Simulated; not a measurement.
# Ca3KAu4Bi4, PBE: a self-consistent calculation at fixed positions

Program: an electronic-structure code (development build), plane waves with its own PAW datasets. The cell is a crystal's, with a point defect. It was generated, and needn't be a real material.

## Input

Lengths are in Å, energies in eV and positions fractional. Keys for the starting density, mixing and convergence are left out.

```yaml
crystal:
  lattice:
    - [-7.024661, 3.49929, 3.54957]
    - [3.488074, -3.428659, 6.979998]
    - [3.49494, 3.454848, 0.009661]
  atoms:
    - { symbol: Ca, position: [0.970084, 0.987068, 0.870585] }
    - { symbol: Ca, position: [0.01004, 0.49777, 0.555279] }
    - { symbol: Ca, position: [0.494861, 0.717801, 0.21596] }
    - { symbol: K, position: [0.477726, 0.284122, 0.752294] }
    - { symbol: Au, position: [0.135857, 0.187202, 0.547253] }
    - { symbol: Au, position: [0.118908, 0.643304, 0.116091] }
    - { symbol: Au, position: [0.629883, 0.928535, 0.839764] }
    - { symbol: Au, position: [0.609351, 0.437855, 0.327041] }
    - { symbol: Bi, position: [0.277815, 0.350709, 0.152123] }
    - { symbol: Bi, position: [0.263302, 0.876792, 0.687821] }
    - { symbol: Bi, position: [0.765872, 0.107992, 0.350685] }
    - { symbol: Bi, position: [0.746265, 0.592596, 0.874414] }
kpoints:
  mp_grid: { grid: [3, 2, 4], shift: [0.0, 0.5, 0.0] }
magnetization:
  spin_polarized: false
scf:
  occupations: { method: fermi_dirac }
  lower_state_search: "off"
hamiltonian:
  pseudopotentials: { kind: paw }
  xc: pbe
basis:
  ecutwfc: 420
```

## Result

- Free energy: -109176.5443 eV per cell, -9098.0454 eV per atom (its zero depends on the PAW datasets)
- Energy extrapolated to zero smearing: -109176.4840 eV per cell
- Valence electrons: 175
- k-points at the start of the run: 12
- Spin: not polarised

Electrons near each atom are the smooth valence density's integral over a sphere (radii in Å: Ca 1.40, K 1.40, Au 1.40, Bi 1.40). The spheres may overlap, only waves up to 11 Å⁻¹ are summed, and the values aren't ionic charges.

| Atom | Electrons |
|---|---|
| Ca 1 | 8.51 |
| Ca 2 | 8.48 |
| Ca 3 | 8.50 |
| K 4 | 8.07 |
| Au 5 | 17.89 |
| Au 6 | 17.83 |
| Au 7 | 17.85 |
| Au 8 | 17.97 |
| Bi 9 | 12.95 |
| Bi 10 | 12.84 |
| Bi 11 | 12.88 |
| Bi 12 | 12.89 |

Long-wave Fourier components of the smooth valence density, as its integral over the cell times exp(-iG·r), in electrons:

| h k l | d, Å | Re | Im |
|---|---|---|---|
| 0 1 0 | 8.407 | -7.28 | -2.59 |
| 1 0 0 | 8.122 | -2.89 | -1.38 |
| 1 -1 0 | 6.389 | 8.35 | 4.19 |
| 1 1 0 | 5.414 | -2.05 | 2.52 |
| 1 0 -1 | 4.713 | -4.46 | 0.20 |
| 0 0 1 | 4.694 | 1.09 | 1.23 |
| 1 -1 -1 | 4.212 | -11.4 | 1.29 |
| 0 2 0 | 4.204 | 11.1 | -1.08 |
| 0 1 -1 | 4.169 | 3.95 | -3.16 |
| 2 0 0 | 4.061 | -12.9 | -46.8 |
| 0 1 1 | 4.032 | -14.0 | 61.5 |
| 1 1 -1 | 4.016 | -26.4 | 46.8 |
| 1 -2 0 | 4.011 | -4.32 | 68.1 |
| 2 -1 0 | 3.917 | -11.8 | 3.80 |

This state isn't known to be the ground state.
